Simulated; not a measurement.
# O2AgCu, HSE06: a self-consistent calculation at fixed positions

Program: an electronic-structure code (development build), plane waves with its own PAW datasets. The cell matches entry 1509289 of the Crystallography Open Database, at 1.034 times its volume per atom.

## Input

Lengths are in Å, energies in eV and positions fractional. Keys for the starting density, mixing and convergence are left out.

```yaml
crystal:
  lattice:
    - [3.07156237, 1.42000862, 0.0]
    - [3.07156237, -1.42000862, 0.0]
    - [1.83368573, 0.0, -5.64786083]
  atoms:
    - { symbol: O, position: [0.1457, 0.1457, 0.301] }
    - { symbol: O, position: [0.8543, 0.8543, 0.699] }
    - { symbol: Ag, position: [0.0, 0.0, 0.0] }
    - { symbol: Cu, position: [0.5, 0.5, 0.5] }
kpoints:
  mp_grid: { grid: [3, 3, 1], shift: [0, 0, 0] }
magnetization:
  spin_polarized: false
scf:
  occupations: { method: gaussian, width: 0.0109 }
hamiltonian:
  pseudopotentials: { kind: paw }
  xc: hse06
basis:
  ecutwfc: 420
```

## Result

The hybrid ran on the mesh above. Its free energy and density were then corrected to a 7×7×3 mesh, by adding the change that a PBE run showed between the two meshes.

- Free energy: -15348.2720 eV per cell, -3837.0680 eV per atom (its zero depends on the PAW datasets)
- Valence electrons: 50
- k-points at the start of the run: 4
- Spin: not polarised

Electrons near each atom are the smooth valence density's integral over a sphere (radii in Å: O 0.95, Ag 1.40, Cu 1.40). The spheres may overlap, only waves up to 11 Å⁻¹ are summed, and the values aren't ionic charges.

| Atom | Electrons |
|---|---|
| O 1 | 5.62 |
| O 2 | 5.62 |
| Ag 3 | 17.95 |
| Cu 4 | 19.35 |

Long-wave Fourier components of the smooth valence density, as its integral over the cell times exp(-iG·r), in electrons:

| h k l | d, Å | Re | Im |
|---|---|---|---|
| 0 0 1 | 5.648 | -4.10 | 0.00 |
| 1 1 1 | 3.000 | -9.08 | 0.00 |
| 1 1 0 | 2.921 | 24.4 | 0.00 |
| 0 0 2 | 2.824 | 19.3 | 0.00 |
| 0 1 0 | 2.554 | 2.59 | 0.00 |
| 1 0 0 | 2.554 | 2.59 | 0.00 |
| 0 1 1 | 2.455 | 16.6 | 0.00 |
| 1 0 1 | 2.455 | 16.6 | 0.00 |
| 1 1 2 | 2.442 | 29.6 | 0.00 |
| 1 1 -1 | 2.319 | 4.67 | 0.00 |
| 0 1 -1 | 2.218 | 25.7 | 0.00 |
| 1 0 -1 | 2.218 | 25.7 | 0.00 |
| 0 1 2 | 2.036 | -2.91 | 0.00 |
| 1 0 2 | 2.036 | -2.91 | 0.00 |

This state isn't known to be the ground state.
